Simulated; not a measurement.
# Ga2N2, r2SCAN: a self-consistent calculation at fixed positions

Program: an electronic-structure code (development build), plane waves with its own PAW datasets. The cell matches entry 1010168 of the Crystallography Open Database, at 0.966 times its volume per atom.

## Input

Lengths are in Å, energies in eV and positions fractional. Keys for the starting density, mixing and convergence are left out.

```yaml
crystal:
  lattice:
    - [3.14295677, 0.0, 0.0]
    - [-1.57147838, 2.72187963, 0.0]
    - [0.0, 0.0, 5.10582222]
  atoms:
    - { symbol: Ga, position: [0.3333, 0.6667, 0.0] }
    - { symbol: Ga, position: [0.6666, 0.3333, 0.5] }
    - { symbol: "N", position: [0.3333, 0.6667, 0.375] }
    - { symbol: "N", position: [0.6666, 0.3333, 0.875] }
kpoints:
  mp_grid: { grid: [7, 7, 4], shift: [0.0, 0.0, 0.5] }
magnetization:
  spin_polarized: false
scf:
  occupations: { method: fermi_dirac }
  lower_state_search: "off"
hamiltonian:
  pseudopotentials: { kind: paw }
  xc: r2scan
basis:
  ecutwfc: 500
```

## Result

- Free energy: -8352.7247 eV per cell, -2088.1812 eV per atom (its zero depends on the PAW datasets)
- Energy extrapolated to zero smearing: -8352.7247 eV per cell
- Valence electrons: 36
- k-points at the start of the run: 32
- Spin: not polarised

Electrons near each atom are the smooth valence density's integral over a sphere (radii in Å: Ga 1.40, N 1.02). The spheres may overlap, only waves up to 11 Å⁻¹ are summed, and the values aren't ionic charges.

| Atom | Electrons |
|---|---|
| Ga 1 | 13.19 |
| Ga 2 | 13.19 |
| N 3 | 5.11 |
| N 4 | 5.11 |

Long-wave Fourier components of the smooth valence density, as its integral over the cell times exp(-iG·r), in electrons:

| h k l | d, Å | Re | Im |
|---|---|---|---|
| 1 0 0 | 2.722 | -11.9 | 0.00 |
| 1 -1 0 | 2.722 | -11.9 | 0.00 |
| 0 1 0 | 2.722 | -11.9 | 0.00 |
| 0 0 2 | 2.553 | 16.5 | 6.12 |
| 1 0 1 | 2.402 | -3.46 | -10.3 |
| 1 0 -1 | 2.402 | 3.46 | -10.3 |
| 1 -1 1 | 2.402 | 3.46 | 10.3 |
| 1 -1 -1 | 2.402 | -3.46 | 10.3 |
| 0 1 1 | 2.402 | 3.46 | 10.3 |
| 0 1 -1 | 2.402 | -3.46 | 10.3 |
| 1 0 2 | 1.862 | -6.64 | -1.78 |
| 1 0 -2 | 1.862 | -6.64 | 1.78 |
| 1 -1 2 | 1.862 | -6.64 | -1.78 |
| 1 -1 -2 | 1.862 | -6.64 | 1.78 |

This state isn't known to be the ground state.
